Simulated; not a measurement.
# Zn2Mn4O8, a composed functional +U: a self-consistent calculation at fixed positions

Program: an electronic-structure code (development build), plane waves with its own PAW datasets. The cell is a slab in vacuum. It was generated, and needn't be a real material.

## Input

Lengths are in Å, energies in eV and positions fractional. Keys for the starting density, mixing and convergence are left out.

```yaml
crystal:
  lattice:
    - [6.080964, 0.0, 0.0]
    - [2.724186, -5.387015, 0.0]
    - [0.0, 0.0, 12.691837]
  atoms:
    - { symbol: Zn, position: [0.641166, 0.857344, 0.263095], spin: 0.0 }
    - { symbol: Zn, position: [0.021305, 0.157361, 0.184359], spin: 0.0 }
    - { symbol: Mn, position: [0.333804, 0.465753, 0.230899], spin: 4.5 }
    - { symbol: Mn, position: [0.569416, 0.611374, 0.019896], spin: 4.5 }
    - { symbol: Mn, position: [0.106804, 0.568284, 0.038691], spin: 4.5 }
    - { symbol: Mn, position: [0.564593, 0.061669, 0.046291], spin: 4.5 }
    - { symbol: O, position: [0.704804, 0.300518, 0.120242], spin: 0.0 }
    - { symbol: O, position: [0.437887, 0.159972, 0.327195], spin: 0.0 }
    - { symbol: O, position: [0.969741, 0.189654, 0.338586], spin: 0.0 }
    - { symbol: O, position: [0.511907, 0.596025, 0.333527], spin: 0.0 }
    - { symbol: O, position: [0.010665, 0.636544, 0.327692], spin: 0.0 }
    - { symbol: O, position: [0.227411, 0.305566, 0.133084], spin: 0.0 }
    - { symbol: O, position: [0.677193, 0.74735, 0.121609], spin: 0.0 }
    - { symbol: O, position: [0.203253, 0.737109, 0.119536], spin: 0.0 }
kpoints:
  mp_grid: { grid: [4, 4, 1], shift: [0.5, 0.0, 0.0] }
magnetization:
  spin_polarized: true
scf:
  occupations: { method: cold, width: 0.1061 }
hamiltonian:
  pseudopotentials: { kind: paw }
  xc:
    exchange: { pbe: { weight: 1.0, kappa: 0.899, mu: 0.1019 } }
    correlation: pbe
  hubbard:
    projectors: all-electron-ortho-atomic
    sites: [{ species: Mn, l: d, u_eff: 4.15 }]
basis:
  ecutwfc: 420
```

## Result

- Free energy: -26394.9533 eV per cell, -1885.3538 eV per atom (its zero depends on the PAW datasets)
- Energy extrapolated to zero smearing: -26394.9530 eV per cell
- Valence electrons: 132
- k-points at the start of the run: 8
- Spin: collinear
- Total spin moment of the cell: about -5.6 μB

Electrons near each atom are the smooth valence density's integral over a sphere (radii in Å: Zn 1.40, Mn 1.40, O 0.95). The spheres may overlap, only waves up to 11 Å⁻¹ are summed, and the values aren't ionic charges. The spin moments are the program's own, from other spheres that don't overlap.

| Atom | Electrons | Spin moment, μB |
|---|---|---|
| Zn 1 | 11.66 | -0.04 |
| Zn 2 | 11.63 | -0.02 |
| Mn 3 | 14.64 | 3.29 |
| Mn 4 | 14.40 | -3.60 |
| Mn 5 | 14.98 | -3.40 |
| Mn 6 | 14.10 | 3.84 |
| O 7 | 5.59 | -0.10 |
| O 8 | 5.42 | -0.57 |
| O 9 | 5.19 | -1.17 |
| O 10 | 5.29 | -0.90 |
| O 11 | 5.27 | -0.94 |
| O 12 | 5.78 | -0.06 |
| O 13 | 5.74 | -0.09 |
| O 14 | 5.71 | -0.12 |

Long-wave Fourier components of the smooth valence density, as the integral over the cell of the density times exp(-iG·r), in electrons:

| h k l | d, Å | Re | Im |
|---|---|---|---|
| 0 0 1 | 12.692 | 52.9 | -83.6 |
| 0 0 2 | 6.346 | -5.92 | -29.9 |
| 1 0 0 | 5.427 | -17.6 | -3.49 |
| 0 1 0 | 5.387 | -17.4 | 3.60 |
| 1 1 0 | 5.161 | -11.4 | 11.6 |
| 1 0 1 | 4.990 | -16.1 | 7.11 |
| 1 0 -1 | 4.990 | -5.03 | -6.48 |
| 0 1 1 | 4.959 | -14.3 | 13.4 |
| 0 1 -1 | 4.959 | -7.13 | -0.66 |
| 1 1 1 | 4.781 | 2.28 | 13.0 |
| 1 1 -1 | 4.781 | -12.4 | 0.52 |
| 0 0 3 | 4.231 | 22.9 | -12.8 |
| 1 0 2 | 4.124 | -9.95 | 6.70 |
| 1 0 -2 | 4.124 | -2.11 | 7.43 |

This state isn't known to be the ground state.
